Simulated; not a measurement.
# N3Zn3Li3, a composed functional: a self-consistent calculation at fixed positions

Program: an electronic-structure code (development build), plane waves with its own PAW datasets. The cell is a slab in vacuum. It was generated, and needn't be a real material.

## Input

Lengths are in Å, energies in eV and positions fractional. Keys for the starting density, mixing and convergence are left out.

```yaml
crystal:
  lattice:
    - [3.410777, 0.0, 0.0]
    - [-0.145686, 3.408846, 0.0]
    - [0.0, 0.0, 23.38197513]
  atoms:
    - { symbol: "N", position: [0.17029, 0.812647, 0.36352789] }
    - { symbol: "N", position: [0.594236, 0.34476, 0.47041362] }
    - { symbol: "N", position: [0.108224, 0.843858, 0.58040956] }
    - { symbol: Zn, position: [0.142495, 0.381547, 0.41883723] }
    - { symbol: Zn, position: [0.659013, 0.803846, 0.51769439] }
    - { symbol: Zn, position: [0.098748, 0.371839, 0.62528984] }
    - { symbol: Li, position: [0.581369, 0.897112, 0.4205418] }
    - { symbol: Li, position: [0.087531, 0.391114, 0.52360138] }
    - { symbol: Li, position: [0.592119, 0.877722, 0.63647211] }
kpoints:
  mp_grid: { grid: [5, 5, 1], shift: [0.0, 0.0, 0.0] }
magnetization:
  spin_polarized: false
scf:
  occupations: { method: fermi_dirac }
  lower_state_search: "off"
hamiltonian:
  pseudopotentials: { kind: paw }
  xc: { exchange: { pbe: 0.28, slater: 0.72 }, correlation: lyp }
efield:
  axis: 3
  dipole_correction: true
basis:
  ecutwfc: 420
```

## Result

- Free energy: -11445.2242 eV per cell, -1271.6916 eV per atom (its zero depends on the PAW datasets)
- Energy extrapolated to zero smearing: -11445.1469 eV per cell
- Valence electrons: 60
- k-points at the start of the run: 13
- Spin: not polarised

Electrons near each atom are the smooth valence density's integral over a sphere (radii in Å: N 1.02, Zn 1.40, Li 1.40). The spheres may overlap, only waves up to 11 Å⁻¹ are summed, and the values aren't ionic charges.

| Atom | Electrons |
|---|---|
| N 1 | 4.39 |
| N 2 | 4.88 |
| N 3 | 4.80 |
| Zn 4 | 11.80 |
| Zn 5 | 11.76 |
| Zn 6 | 11.62 |
| Li 7 | 3.92 |
| Li 8 | 3.88 |
| Li 9 | 3.16 |

Long-wave Fourier components of the smooth valence density, as its integral over the cell times exp(-iG·r), in electrons:

| h k l | d, Å | Re | Im |
|---|---|---|---|
| 0 0 1 | 23.382 | -50.5 | 2.89 |
| 0 0 2 | 11.691 | 27.6 | -3.09 |
| 0 0 3 | 7.794 | -3.70 | 0.06 |
| 0 0 4 | 5.846 | -10.2 | 4.21 |
| 0 0 5 | 4.676 | 10.6 | -6.59 |
| 0 0 6 | 3.897 | -2.37 | 4.74 |
| 0 1 0 | 3.409 | -7.00 | 0.57 |
| 1 0 0 | 3.408 | 7.87 | -7.12 |
| 0 1 1 | 3.373 | 6.61 | -1.60 |
| 0 1 -1 | 3.373 | 4.78 | -0.62 |
| 1 0 1 | 3.372 | -6.49 | 6.24 |
| 1 0 -1 | 3.372 | -3.24 | 1.43 |
| 0 0 7 | 3.340 | -6.60 | 1.46 |
| 0 1 2 | 3.273 | -1.40 | 1.87 |

This state isn't known to be the ground state.
